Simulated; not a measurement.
# Be3F6, r2SCAN: a self-consistent calculation at fixed positions

Program: an electronic-structure code (development build), plane waves with its own PAW datasets. The cell is a known structure type with other elements put in, at an estimated volume, with no exact symmetry. It was generated, and needn't be a real material.

## Input

Lengths are in Å, energies in eV and positions fractional. Keys for the starting density, mixing and convergence are left out.

```yaml
crystal:
  lattice:
    - [2.50099205, 4.25559721, 0.04971313]
    - [-2.3674896, 4.1785194, 0.00471358]
    - [0.04940752, 0.03450224, 5.42781837]
  atoms:
    - { symbol: Be, position: [0.503533, 0.502189, 0.989365] }
    - { symbol: Be, position: [0.527574, 0.989486, 0.321476] }
    - { symbol: Be, position: [0.983185, 0.489127, 0.644038] }
    - { symbol: F, position: [0.188903, 0.212716, 0.501091] }
    - { symbol: F, position: [0.805488, 0.409109, 0.830976] }
    - { symbol: F, position: [0.590296, 0.175547, 0.18] }
    - { symbol: F, position: [0.790265, 0.794226, 0.49903] }
    - { symbol: F, position: [0.189346, 0.600167, 0.85188] }
    - { symbol: F, position: [0.417052, 0.804218, 0.180668] }
kpoints:
  mp_grid: { grid: [4, 4, 4], shift: [0.5, 0.5, 0.5] }
magnetization:
  spin_polarized: false
scf:
  occupations: { method: fermi_dirac, width: 0.0198 }
  lower_state_search: "off"
hamiltonian:
  pseudopotentials: { kind: paw }
  xc: r2scan
basis:
  ecutwfc: 500
```

## Result

- Free energy: -5151.2974 eV per cell, -572.3664 eV per atom (its zero depends on the PAW datasets)
- Energy extrapolated to zero smearing: -5151.2974 eV per cell
- Valence electrons: 48
- k-points at the start of the run: 32
- Spin: not polarised

Electrons near each atom are the smooth valence density's integral over a sphere (radii in Å: Be 1.31, F 0.96). The spheres may overlap, only waves up to 11 Å⁻¹ are summed, and the values aren't ionic charges.

| Atom | Electrons |
|---|---|
| Be 1 | 4.29 |
| Be 2 | 7.16 |
| Be 3 | 6.18 |
| F 4 | 6.86 |
| F 5 | 6.86 |
| F 6 | 6.90 |
| F 7 | 6.87 |
| F 8 | 6.80 |
| F 9 | 6.86 |

Long-wave Fourier components of the smooth valence density, as its integral over the cell times exp(-iG·r), in electrons:

| h k l | d, Å | Re | Im |
|---|---|---|---|
| 0 0 1 | 5.427 | -0.54 | -0.96 |
| 1 0 0 | 4.273 | -3.08 | 0.76 |
| 1 1 0 | 4.215 | -6.68 | -0.50 |
| 0 1 0 | 4.158 | -2.95 | 0.57 |
| 1 0 1 | 3.394 | -6.36 | 12.7 |
| 1 1 1 | 3.349 | 13.7 | 2.05 |
| 1 0 -1 | 3.322 | -6.08 | -14.1 |
| 0 1 -1 | 3.316 | -6.97 | 13.8 |
| 1 1 -1 | 3.309 | 12.2 | 0.17 |
| 0 1 1 | 3.286 | -6.12 | -12.3 |
| 0 0 2 | 2.713 | -0.51 | 1.38 |
| 2 1 0 | 2.467 | -4.18 | -1.09 |
| 1 -1 0 | 2.433 | -6.32 | 1.27 |
| 1 2 0 | 2.401 | -5.07 | 1.26 |

This state isn't known to be the ground state.
